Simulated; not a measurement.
# Al2Th, revPBE: a self-consistent calculation at fixed positions

Program: an electronic-structure code (development build), plane waves with its own PAW datasets. The cell matches entry 2310353 of the Crystallography Open Database, at 0.993 times its volume per atom.

## Input

Lengths are in Å, energies in eV and positions fractional. Keys for the starting density, mixing and convergence are left out.

```yaml
crystal:
  lattice:
    - [4.377074, 0.0, 0.0]
    - [-2.188537, 3.790658, 0.0]
    - [0.0, 0.0, 4.151637]
  atoms:
    - { symbol: Al, position: [0.3333, 0.6667, 0.5] }
    - { symbol: Al, position: [0.6666, 0.3333, 0.5] }
    - { symbol: Th, position: [0.0, 0.0, 0.0] }
kpoints:
  mp_grid: { grid: [5, 5, 4], shift: [0.0, 0.0, 0.0] }
magnetization:
  spin_polarized: false
scf:
  occupations: { method: fermi_dirac }
  lower_state_search: "off"
hamiltonian:
  pseudopotentials: { kind: paw }
  xc: revpbe
basis:
  ecutwfc: 420
```

## Result

- Free energy: -14327.1713 eV per cell, -4775.7238 eV per atom (its zero depends on the PAW datasets)
- Energy extrapolated to zero smearing: -14327.1560 eV per cell
- Valence electrons: 18
- k-points at the start of the run: 27
- Spin: not polarised

Electrons near each atom are the smooth valence density's integral over a sphere (radii in Å: Al 1.40, Th 1.40). The spheres may overlap, only waves up to 11 Å⁻¹ are summed, and the values aren't ionic charges.

| Atom | Electrons |
|---|---|
| Al 1 | 2.28 |
| Al 2 | 2.28 |
| Th 3 | 8.49 |

Long-wave Fourier components of the smooth valence density, as its integral over the cell times exp(-iG·r), in electrons:

| h k l | d, Å | Re | Im |
|---|---|---|---|
| 0 0 1 | 4.152 | 3.75 | 0.00 |
| 0 1 0 | 3.791 | 4.50 | 0.00 |
| 1 0 0 | 3.791 | 4.50 | 0.00 |
| 1 -1 0 | 3.791 | 4.50 | 0.00 |
| 0 1 1 | 2.799 | 3.52 | 0.00 |
| 0 1 -1 | 2.799 | 3.52 | 0.00 |
| 1 0 1 | 2.799 | 3.52 | 0.00 |
| 1 0 -1 | 2.799 | 3.52 | 0.00 |
| 1 -1 1 | 2.799 | 3.52 | 0.00 |
| 1 -1 -1 | 2.799 | 3.52 | 0.00 |
| 1 1 0 | 2.188 | 1.41 | 0.00 |
| 1 -2 0 | 2.188 | 1.41 | 0.00 |
| 2 -1 0 | 2.188 | 1.41 | 0.00 |
| 0 0 2 | 2.076 | 1.08 | 0.00 |

This state isn't known to be the ground state.
